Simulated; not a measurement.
# NiO2H2, HSE06: a self-consistent calculation at fixed positions

Program: an electronic-structure code (development build), plane waves with its own PAW datasets. The cell is strained, with displaced atoms. It was generated, and needn't be a real material.

## Input

Lengths are in Å, energies in eV and positions fractional. Keys for the starting density, mixing and convergence are left out.

```yaml
crystal:
  lattice:
    - [3.131927, -0.014125, 0.002355]
    - [-1.578196, 2.749304, 0.014565]
    - [0.003468, 0.026776, 4.596946]
  atoms:
    - { symbol: Ni, position: [0.004284, 0.020304, 0.003575], spin: 2.0 }
    - { symbol: O, position: [0.352891, 0.687877, 0.209755] }
    - { symbol: O, position: [0.664978, 0.337896, 0.790873] }
    - { symbol: H, position: [0.302297, 0.636712, 0.463591] }
    - { symbol: H, position: [0.656705, 0.324899, 0.543103] }
kpoints:
  mp_grid: { grid: [7, 7, 4], shift: [0, 0, 0] }
magnetization:
  spin_polarized: true
scf:
  occupations: { method: fermi_dirac }
hamiltonian:
  pseudopotentials: { kind: paw }
  xc: hse06
basis:
  ecutwfc: 420
```

## Result

- Free energy: -7003.6459 eV per cell, -1400.7292 eV per atom (its zero depends on the PAW datasets)
- Energy extrapolated to zero smearing: -7003.6459 eV per cell
- Valence electrons: 32
- k-points at the start of the run: 99
- Spin: collinear
- Total spin moment of the cell: about 2.0 μB

Electrons near each atom are the smooth valence density's integral over a sphere (radii in Å: Ni 1.38, O 0.95, H 0.66). The spheres may overlap, only waves up to 11 Å⁻¹ are summed, and the values aren't ionic charges. The spin moments are the program's own, from other spheres that don't overlap.

| Atom | Electrons | Spin moment, μB |
|---|---|---|
| Ni 1 | 17.71 | 1.71 |
| O 2 | 5.75 | 0.08 |
| O 3 | 5.77 | 0.07 |
| H 4 | 0.67 | 0.00 |
| H 5 | 0.71 | 0.00 |

Long-wave Fourier components of the smooth valence density, as its integral over the cell times exp(-iG·r), in electrons:

| h k l | d, Å | Re | Im |
|---|---|---|---|
| 0 0 1 | 4.597 | 16.9 | -0.32 |
| 0 1 0 | 2.742 | 8.48 | -1.39 |
| 1 -1 0 | 2.730 | 8.27 | 1.18 |
| 1 0 0 | 2.709 | 7.78 | -0.13 |
| 0 1 1 | 2.367 | 17.8 | -2.18 |
| 1 -1 -1 | 2.352 | 4.80 | 1.28 |
| 0 1 -1 | 2.343 | 4.81 | -0.65 |
| 1 -1 1 | 2.343 | 17.6 | 1.03 |
| 1 0 1 | 2.341 | 5.02 | -0.18 |
| 1 0 -1 | 2.327 | 17.1 | -0.25 |
| 0 0 2 | 2.298 | 5.84 | -0.52 |
| 0 1 2 | 1.772 | 12.9 | -2.00 |
| 1 -1 -2 | 1.762 | 9.35 | 1.37 |
| 1 0 2 | 1.759 | 9.85 | -0.70 |

This state isn't known to be the ground state.
